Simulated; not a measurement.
# Hg2Cd2F2, PBEsol with spin-orbit coupling: a self-consistent calculation at fixed positions

Program: an electronic-structure code (development build), plane waves with its own PAW datasets. The cell is a known structure type with other elements put in, then strained and with its atoms displaced. It was generated, and needn't be a real material.

## Input

Lengths are in Å, energies in eV and positions fractional. Keys for the starting density, mixing and convergence are left out.

```yaml
crystal:
  lattice:
    - [3.865163, 0.019958, -0.026057]
    - [0.019958, 3.884158, -0.02381]
    - [-0.054113, -0.049447, 8.025018]
  atoms:
    - { symbol: Hg, position: [0.254674, 0.249927, 0.160191] }
    - { symbol: Hg, position: [0.747793, 0.719921, 0.842076] }
    - { symbol: Cd, position: [0.254601, 0.254515, 0.661821] }
    - { symbol: Cd, position: [0.747091, 0.750199, 0.332884] }
    - { symbol: F, position: [0.753956, 0.264732, 0.002104] }
    - { symbol: F, position: [0.269745, 0.744061, 0.995152] }
kpoints:
  mp_grid: { grid: [5, 5, 3], shift: [0.5, 0.5, 0.0] }
magnetization:
  noncollinear: true
  spin_orbit: true
scf:
  occupations: { method: fermi_dirac, width: 0.0141 }
hamiltonian:
  pseudopotentials: { kind: paw_fr }
  xc: pbesol
basis:
  ecutwfc: 420
```

## Result

- Free energy: -45387.3293 eV per cell, -7564.5549 eV per atom (its zero depends on the PAW datasets)
- Energy extrapolated to zero smearing: -45387.3284 eV per cell
- Valence electrons: 94
- k-points at the start of the run: 38
- Spin: spinor wavefunctions, with every site's spin moment under 0.01 μB

Electrons near each atom are the smooth valence density's integral over a sphere (radii in Å: Hg 1.40, Cd 1.40, F 0.96). The spheres may overlap, only waves up to 11 Å⁻¹ are summed, and the values aren't ionic charges.

| Atom | Electrons |
|---|---|
| Hg 1 | 18.53 |
| Hg 2 | 18.56 |
| Cd 3 | 18.57 |
| Cd 4 | 18.58 |
| F 5 | 6.69 |
| F 6 | 6.68 |

Long-wave Fourier components of the smooth valence density, as its integral over the cell times exp(-iG·r), in electrons:

| h k l | d, Å | Re | Im |
|---|---|---|---|
| 0 0 1 | 8.024 | 14.4 | -0.35 |
| 0 0 2 | 4.012 | -15.6 | -0.11 |
| 0 1 0 | 3.884 | -3.98 | -0.23 |
| 1 0 0 | 3.865 | -1.96 | 0.05 |
| 0 1 -1 | 3.513 | -3.61 | 3.05 |
| 1 0 -1 | 3.500 | -2.49 | 0.59 |
| 0 1 1 | 3.479 | -0.31 | -2.10 |
| 1 0 1 | 3.464 | 1.41 | 0.66 |
| 0 1 -2 | 2.808 | 44.5 | 1.33 |
| 1 0 -2 | 2.802 | 43.3 | -0.66 |
| 0 1 2 | 2.774 | -43.3 | -2.01 |
| 1 0 2 | 2.765 | -42.9 | -0.15 |
| 1 1 0 | 2.753 | -37.8 | -2.53 |
| 1 -1 0 | 2.726 | 37.5 | -1.62 |

This state isn't known to be the ground state.
